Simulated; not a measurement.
# TaSe2, r2SCAN: a self-consistent calculation at fixed positions

Program: an electronic-structure code (development build), plane waves with its own PAW datasets. The cell is strained, with displaced atoms. It was generated, and needn't be a real material.

## Input

Lengths are in Å, energies in eV and positions fractional. Keys for the starting density, mixing and convergence are left out.

```yaml
crystal:
  lattice:
    - [-3.483837, -0.001305, -0.00562]
    - [1.761914, -0.031707, 12.500977]
    - [1.743057, 3.014958, -0.005126]
  atoms:
    - { symbol: Ta, position: [0.979704, 0.002969, 0.982604] }
    - { symbol: Se, position: [0.281109, 0.860321, 0.668602] }
    - { symbol: Se, position: [0.383221, 0.133565, 0.675323] }
kpoints:
  mp_grid: { grid: [6, 2, 6], shift: [0.0, 0.0, 0.0] }
magnetization:
  spin_polarized: false
scf:
  occupations: { method: fermi_dirac, width: 0.1265 }
  lower_state_search: "off"
hamiltonian:
  pseudopotentials: { kind: paw }
  xc: r2scan
basis:
  ecutwfc: 500
```

## Result

- Free energy: -20903.2059 eV per cell, -6967.7353 eV per atom (its zero depends on the PAW datasets)
- Energy extrapolated to zero smearing: -20903.1523 eV per cell
- Valence electrons: 45
- k-points at the start of the run: 40
- Spin: not polarised

Electrons near each atom are the smooth valence density's integral over a sphere (radii in Å: Ta 1.40, Se 1.40). The spheres may overlap, only waves up to 11 Å⁻¹ are summed, and the values aren't ionic charges.

| Atom | Electrons |
|---|---|
| Ta 1 | 11.12 |
| Se 2 | 15.06 |
| Se 3 | 15.19 |

Long-wave Fourier components of the smooth valence density, as the integral over the cell of the density times exp(-iG·r), in electrons:

| h k l | d, Å | Re | Im |
|---|---|---|---|
| 0 1 0 | 12.498 | 32.7 | 0.17 |
| 0 2 0 | 6.249 | 6.57 | -0.55 |
| 0 3 0 | 4.166 | -12.9 | -1.73 |
| 0 4 0 | 3.124 | -14.6 | -2.15 |
| 0 0 1 | 3.014 | -3.80 | 20.0 |
| 1 -1 -1 | 2.996 | -3.09 | 16.1 |
| 1 -1 0 | 2.996 | -3.12 | -15.2 |
| 1 0 -1 | 2.996 | -4.64 | 17.7 |
| 1 0 0 | 2.992 | -3.77 | -17.2 |
| 0 1 -1 | 2.934 | -0.27 | -13.6 |
| 0 1 1 | 2.927 | -0.39 | 12.5 |
| 1 -2 0 | 2.840 | 4.07 | -2.13 |
| 1 -2 -1 | 2.837 | 4.42 | 3.14 |
| 1 1 -1 | 2.837 | 1.41 | 7.05 |

This state isn't known to be the ground state.
